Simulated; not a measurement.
# Hg2Tl4S8, r2SCAN: a self-consistent calculation at fixed positions

Program: an electronic-structure code (development build), plane waves with its own PAW datasets. The cell is a known structure type with other elements put in, at an estimated volume, with no exact symmetry. It was generated, and needn't be a real material.

## Input

Lengths are in Å, energies in eV and positions fractional. Keys for the starting density, mixing and convergence are left out.

```yaml
crystal:
  lattice:
    - [0.06030881, 3.97831761, -0.00720823]
    - [6.49437637, -1.88391579, 0.04069797]
    - [-0.45700722, 2.00421585, -12.45218921]
  atoms:
    - { symbol: Hg, position: [0.934216, 0.019951, 0.986844] }
    - { symbol: Hg, position: [0.006285, 0.496299, 0.505276] }
    - { symbol: Tl, position: [0.247491, 0.108761, 0.640395] }
    - { symbol: Tl, position: [0.79019, 0.88902, 0.368427] }
    - { symbol: Tl, position: [0.374322, 0.605106, 0.857882] }
    - { symbol: Tl, position: [0.671368, 0.395115, 0.142627] }
    - { symbol: S, position: [0.719316, 0.346523, 0.940289] }
    - { symbol: S, position: [0.387137, 0.723886, 0.047211] }
    - { symbol: S, position: [0.941596, 0.82097, 0.826609] }
    - { symbol: S, position: [0.004863, 0.170168, 0.171192] }
    - { symbol: S, position: [0.648449, 0.759908, 0.540334] }
    - { symbol: S, position: [0.353432, 0.166789, 0.446827] }
    - { symbol: S, position: [0.890061, 0.440552, 0.687181] }
    - { symbol: S, position: [0.106077, 0.62853, 0.333205] }
kpoints:
  mp_grid: { grid: [5, 3, 2], shift: [0.5, 0.0, 0.5] }
magnetization:
  spin_polarized: false
scf:
  occupations: { method: fermi_dirac }
  lower_state_search: "off"
hamiltonian:
  pseudopotentials: { kind: paw }
  xc: r2scan
basis:
  ecutwfc: 500
```

## Result

- Free energy: -80733.3136 eV per cell, -5766.6653 eV per atom (its zero depends on the PAW datasets)
- Energy extrapolated to zero smearing: -80733.2211 eV per cell
- Valence electrons: 140
- k-points at the start of the run: 15
- Spin: not polarised

Electrons near each atom are the smooth valence density's integral over a sphere (radii in Å: Hg 1.40, Tl 1.40, S 1.32). The spheres may overlap, only waves up to 11 Å⁻¹ are summed, and the values aren't ionic charges.

| Atom | Electrons |
|---|---|
| Hg 1 | 18.68 |
| Hg 2 | 18.77 |
| Tl 3 | 11.19 |
| Tl 4 | 11.37 |
| Tl 5 | 11.37 |
| Tl 6 | 11.29 |
| S 7 | 5.27 |
| S 8 | 5.28 |
| S 9 | 5.48 |
| S 10 | 5.36 |
| S 11 | 5.41 |
| S 12 | 5.27 |
| S 13 | 5.28 |
| S 14 | 5.40 |

Long-wave Fourier components of the smooth valence density, as its integral over the cell times exp(-iG·r), in electrons:

| h k l | d, Å | Re | Im |
|---|---|---|---|
| 0 0 1 | 12.445 | -0.65 | 3.01 |
| 0 1 0 | 6.516 | -5.02 | 0.97 |
| 0 0 2 | 6.223 | 31.9 | 3.85 |
| 0 1 -1 | 5.882 | 15.1 | -1.29 |
| 0 1 1 | 5.669 | 10.4 | -4.60 |
| 0 1 -2 | 4.604 | 26.5 | -4.12 |
| 0 1 2 | 4.403 | -20.8 | 3.18 |
| 0 0 3 | 4.149 | -2.40 | 2.32 |
| 1 0 0 | 3.798 | 25.1 | 8.88 |
| 1 0 1 | 3.787 | 6.34 | 8.12 |
| 1 -1 1 | 3.737 | 16.2 | 11.9 |
| 1 -1 0 | 3.719 | 7.04 | 5.41 |
| 0 1 -3 | 3.573 | 36.8 | -0.18 |
| 1 0 -1 | 3.496 | -20.0 | 9.05 |

This state isn't known to be the ground state.
